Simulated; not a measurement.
# RuO3Pb, PBEsol: a self-consistent calculation at fixed positions

Program: an electronic-structure code (development build), plane waves with its own PAW datasets. The cell is a known structure type with other elements put in, at an estimated volume. It was generated, and needn't be a real material.

## Input

Lengths are in Å, energies in eV and positions fractional. Keys for the starting density, mixing and convergence are left out.

```yaml
crystal:
  lattice:
    - [3.95011903, 0.0, 0.0]
    - [0.0, 3.95011903, 0.0]
    - [0.0, 0.0, 3.95011903]
  atoms:
    - { symbol: Ru, position: [0.0, 0.0, 0.0], spin: 4.0 }
    - { symbol: O, position: [0.5, 0.0, 0.0] }
    - { symbol: O, position: [0.0, 0.5, 0.0] }
    - { symbol: O, position: [0.0, 0.0, 0.5] }
    - { symbol: Pb, position: [0.5, 0.5, 0.5] }
kpoints:
  mp_grid: { grid: [5, 5, 5], shift: [0.0, 0.0, 0.0] }
magnetization:
  spin_polarized: true
scf:
  occupations: { method: fermi_dirac, width: 0.0187 }
hamiltonian:
  pseudopotentials: { kind: paw }
  xc: pbesol
basis:
  ecutwfc: 420
```

## Result

- Free energy: -19251.1865 eV per cell, -3850.2373 eV per atom (its zero depends on the PAW datasets)
- Energy extrapolated to zero smearing: -19251.1852 eV per cell
- Valence electrons: 48
- k-points at the start of the run: 10
- Spin: collinear
- Total spin moment of the cell: about 1.9 μB

Electrons near each atom are the smooth valence density's integral over a sphere (radii in Å: Ru 1.40, O 0.95, Pb 1.40). The spheres may overlap, only waves up to 11 Å⁻¹ are summed, and the values aren't ionic charges. The spin moments are the program's own, from other spheres that don't overlap.

| Atom | Electrons | Spin moment, μB |
|---|---|---|
| Ru 1 | 15.81 | 0.99 |
| O 2 | 5.67 | 0.14 |
| O 3 | 5.67 | 0.14 |
| O 4 | 5.67 | 0.14 |
| Pb 5 | 11.77 | 0.02 |

Long-wave Fourier components of the smooth valence density, as its integral over the cell times exp(-iG·r), in electrons:

| h k l | d, Å | Re | Im |
|---|---|---|---|
| 0 0 1 | 3.950 | 7.27 | 0.00 |
| 0 1 0 | 3.950 | 7.27 | 0.00 |
| 1 0 0 | 3.950 | 7.27 | 0.00 |
| 0 1 1 | 2.793 | 11.5 | 0.00 |
| 0 1 -1 | 2.793 | 11.5 | 0.00 |
| 1 0 1 | 2.793 | 11.5 | 0.00 |
| 1 0 -1 | 2.793 | 11.5 | 0.00 |
| 1 1 0 | 2.793 | 11.5 | 0.00 |
| 1 -1 0 | 2.793 | 11.5 | 0.00 |
| 1 1 1 | 2.281 | -8.83 | 0.00 |
| 1 1 -1 | 2.281 | -8.83 | 0.00 |
| 1 -1 1 | 2.281 | -8.83 | 0.00 |
| 1 -1 -1 | 2.281 | -8.83 | 0.00 |
| 0 0 2 | 1.975 | 18.6 | 0.00 |

This state isn't known to be the ground state.
